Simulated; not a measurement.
# Al2H8La2, PBE: a self-consistent calculation at fixed positions

Program: an electronic-structure code (development build), plane waves with its own PAW datasets. The cell is a known structure type with other elements put in, at an estimated volume. It was generated, and needn't be a real material.

## Input

Lengths are in Å, energies in eV and positions fractional. Keys for the starting density, mixing and convergence are left out.

```yaml
crystal:
  lattice:
    - [0.0, 5.378326, 0.0]
    - [5.378326, 0.0, 0.0]
    - [2.689163, 2.689163, -6.076726]
  atoms:
    - { symbol: Al, position: [0.5, 0.5, 0.0] }
    - { symbol: Al, position: [0.25, 0.75, 0.5] }
    - { symbol: H, position: [0.311, 0.909, 0.65] }
    - { symbol: H, position: [0.659, 0.289, 0.15] }
    - { symbol: H, position: [0.039, 0.441, 0.65] }
    - { symbol: H, position: [0.191, 0.561, 0.15] }
    - { symbol: H, position: [0.439, 0.341, 0.85] }
    - { symbol: H, position: [0.091, 0.961, 0.35] }
    - { symbol: H, position: [0.711, 0.809, 0.85] }
    - { symbol: H, position: [0.559, 0.689, 0.35] }
    - { symbol: La, position: [0.0, 0.0, 0.0] }
    - { symbol: La, position: [0.75, 0.25, 0.5] }
kpoints:
  mp_grid: { grid: [4, 4, 3], shift: [0.5, 0.5, 0.0] }
magnetization:
  spin_polarized: false
scf:
  occupations: { method: methfessel_paxton, width: 0.074 }
  lower_state_search: "off"
hamiltonian:
  pseudopotentials: { kind: paw }
  xc: pbe
basis:
  ecutwfc: 420
```

## Result

- Free energy: -13702.9168 eV per cell, -1141.9097 eV per atom (its zero depends on the PAW datasets)
- Energy extrapolated to zero smearing: -13702.9170 eV per cell
- Valence electrons: 36
- k-points at the start of the run: 24
- Spin: not polarised

Electrons near each atom are the smooth valence density's integral over a sphere (radii in Å: Al 1.40, H 0.66, La 1.40). The spheres may overlap, only waves up to 11 Å⁻¹ are summed, and the values aren't ionic charges.

| Atom | Electrons |
|---|---|
| Al 1 | 2.20 |
| Al 2 | 2.20 |
| H 3 | 0.66 |
| H 4 | 0.66 |
| H 5 | 0.66 |
| H 6 | 0.66 |
| H 7 | 0.66 |
| H 8 | 0.66 |
| H 9 | 0.66 |
| H 10 | 0.66 |
| La 11 | 8.16 |
| La 12 | 8.16 |

Long-wave Fourier components of the smooth valence density, as its integral over the cell times exp(-iG·r), in electrons:

| h k l | d, Å | Re | Im |
|---|---|---|---|
| 0 1 0 | 4.918 | 4.83 | -4.83 |
| 0 1 1 | 4.918 | 4.84 | 4.84 |
| 1 0 0 | 4.918 | 4.83 | 4.83 |
| 1 0 1 | 4.918 | 4.83 | -4.83 |
| 0 1 -1 | 3.236 | 2.80 | 2.80 |
| 1 0 -1 | 3.236 | 2.80 | -2.80 |
| 0 1 2 | 3.236 | 2.80 | -2.80 |
| 1 0 2 | 3.236 | 2.80 | 2.80 |
| 1 1 0 | 3.224 | 10.4 | 0.00 |
| 1 -1 1 | 3.224 | 10.4 | 0.00 |
| 1 -1 -1 | 3.224 | 10.4 | 0.00 |
| 1 1 2 | 3.224 | 10.4 | 0.00 |
| 0 0 2 | 3.038 | 7.29 | 0.00 |
| 0 2 1 | 2.689 | 4.04 | 0.00 |

This state isn't known to be the ground state.
